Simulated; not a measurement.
# Eu4Ag4, r2SCAN: a self-consistent calculation at fixed positions

Program: an electronic-structure code (development build), plane waves with its own PAW datasets. The cell matches entry 1509312 of the Crystallography Open Database, at 0.975 times its volume per atom.

## Input

Lengths are in Å, energies in eV and positions fractional. Keys for the starting density, mixing and convergence are left out.

```yaml
crystal:
  lattice:
    - [7.96834081, 0.0, 0.0]
    - [0.0, 4.72330168, 0.0]
    - [0.0, 0.0, 6.20453861]
  atoms:
    - { symbol: Eu, position: [0.179, 0.25, 0.135] }
    - { symbol: Eu, position: [0.321, 0.75, 0.635] }
    - { symbol: Eu, position: [0.679, 0.25, 0.365] }
    - { symbol: Eu, position: [0.821, 0.75, 0.865] }
    - { symbol: Ag, position: [0.056, 0.25, 0.62] }
    - { symbol: Ag, position: [0.444, 0.75, 0.12] }
    - { symbol: Ag, position: [0.556, 0.25, 0.88] }
    - { symbol: Ag, position: [0.944, 0.75, 0.38] }
kpoints:
  mp_grid: { grid: [3, 4, 3], shift: [0.5, 0.0, 0.5] }
magnetization:
  spin_polarized: false
scf:
  occupations: { method: fermi_dirac }
  lower_state_search: standard
hamiltonian:
  pseudopotentials: { kind: paw }
  xc: r2scan
basis:
  ecutwfc: 500
```

## Result

- Free energy: -65508.6525 eV per cell, -8188.5816 eV per atom (its zero depends on the PAW datasets)
- Energy extrapolated to zero smearing: -65508.3446 eV per cell
- Valence electrons: 144
- k-points at the start of the run: 19 (the crystal's symmetry wasn't imposed)
- Spin: not polarised

Electrons near each atom are the smooth valence density's integral over a sphere (radii in Å: Eu 1.40, Ag 1.40). The spheres may overlap, only waves up to 11 Å⁻¹ are summed, and the values aren't ionic charges.

| Atom | Electrons |
|---|---|
| Eu 1 | 14.64 |
| Eu 2 | 14.64 |
| Eu 3 | 14.64 |
| Eu 4 | 14.64 |
| Ag 5 | 18.11 |
| Ag 6 | 18.11 |
| Ag 7 | 18.11 |
| Ag 8 | 18.11 |

Long-wave Fourier components of the smooth valence density, as its integral over the cell times exp(-iG·r), in electrons:

| h k l | d, Å | Re | Im |
|---|---|---|---|
| 1 0 1 | 4.896 | -29.2 | 0.00 |
| 1 0 -1 | 4.896 | -29.2 | 0.00 |
| 2 0 0 | 3.984 | 15.8 | 0.00 |
| 0 1 1 | 3.758 | 5.71 | 0.00 |
| 0 1 -1 | 3.758 | -5.70 | 0.00 |
| 1 1 1 | 3.399 | -11.5 | 0.00 |
| 1 1 -1 | 3.399 | -11.5 | 0.00 |
| 1 -1 1 | 3.399 | 11.5 | 0.00 |
| 1 -1 -1 | 3.399 | 11.5 | 0.00 |
| 2 0 1 | 3.353 | -0.33 | 0.00 |
| 2 0 -1 | 3.353 | 0.33 | 0.00 |
| 0 0 2 | 3.102 | -1.89 | 0.00 |
| 2 1 0 | 3.045 | -63.4 | 0.00 |
| 2 -1 0 | 3.045 | 63.4 | 0.00 |

This state isn't known to be the ground state.
